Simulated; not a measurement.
# S2KCr2, HSE06: a self-consistent calculation at fixed positions

Program: an electronic-structure code (development build), plane waves with its own PAW datasets. The cell is a known structure type with other elements put in, at an estimated volume. It was generated, and needn't be a real material.

## Input

Lengths are in Å, energies in eV and positions fractional. Keys for the starting density, mixing and convergence are left out.

```yaml
crystal:
  lattice:
    - [0.0, 3.864118, 0.0]
    - [3.864118, 0.0, 0.0]
    - [1.932059, 1.932059, -6.538217]
  atoms:
    - { symbol: S, position: [0.36, 0.36, 0.28] }
    - { symbol: S, position: [0.64, 0.64, 0.72] }
    - { symbol: K, position: [0.0, 0.0, 0.0] }
    - { symbol: Cr, position: [0.75, 0.25, 0.5], spin: 3.0 }
    - { symbol: Cr, position: [0.25, 0.75, 0.5], spin: -3.0 }
kpoints:
  mp_grid: { grid: [5, 5, 3], shift: [0, 0, 0] }
magnetization:
  spin_polarized: true
scf:
  occupations: { method: fermi_dirac }
hamiltonian:
  pseudopotentials: { kind: paw }
  xc: hse06
basis:
  ecutwfc: 420
```

## Result

- Free energy: -10101.5323 eV per cell, -2020.3065 eV per atom (its zero depends on the PAW datasets)
- Energy extrapolated to zero smearing: -10101.5098 eV per cell
- Valence electrons: 49
- k-points at the start of the run: 24
- Spin: collinear
- Total spin moment of the cell: about 0.0 μB

Electrons near each atom are the smooth valence density's integral over a sphere (radii in Å: S 1.32, K 1.40, Cr 1.40). The spheres may overlap, only waves up to 11 Å⁻¹ are summed, and the values aren't ionic charges. The spin moments are the program's own, from other spheres that don't overlap.

| Atom | Electrons | Spin moment, μB |
|---|---|---|
| S 1 | 5.54 | 0.00 |
| S 2 | 5.54 | 0.00 |
| K 3 | 7.85 | 0.00 |
| Cr 4 | 13.46 | 3.31 |
| Cr 5 | 13.46 | -3.31 |

Long-wave Fourier components of the smooth valence density, as its integral over the cell times exp(-iG·r), in electrons:

| h k l | d, Å | Re | Im |
|---|---|---|---|
| 0 0 1 | 6.538 | -19.6 | -0.01 |
| 0 1 0 | 3.706 | 1.37 | -0.02 |
| 0 1 1 | 3.706 | 1.37 | 0.02 |
| 1 0 0 | 3.706 | 1.37 | -0.02 |
| 1 0 1 | 3.706 | 1.37 | 0.02 |
| 0 0 2 | 3.269 | 19.6 | -0.02 |
| 0 1 2 | 2.892 | 9.18 | -0.02 |
| 0 1 -1 | 2.892 | 9.18 | 0.02 |
| 1 0 2 | 2.892 | 9.18 | -0.02 |
| 1 0 -1 | 2.892 | 9.18 | 0.02 |
| 1 1 1 | 2.732 | -8.52 | 0.00 |
| 1 -1 0 | 2.732 | -8.52 | 0.00 |
| 1 1 0 | 2.521 | 20.1 | 0.01 |
| 1 1 2 | 2.521 | 20.1 | -0.01 |

This state isn't known to be the ground state. A hybrid can settle in a wrong state on a partly filled d or f shell, so these values are doubtful.
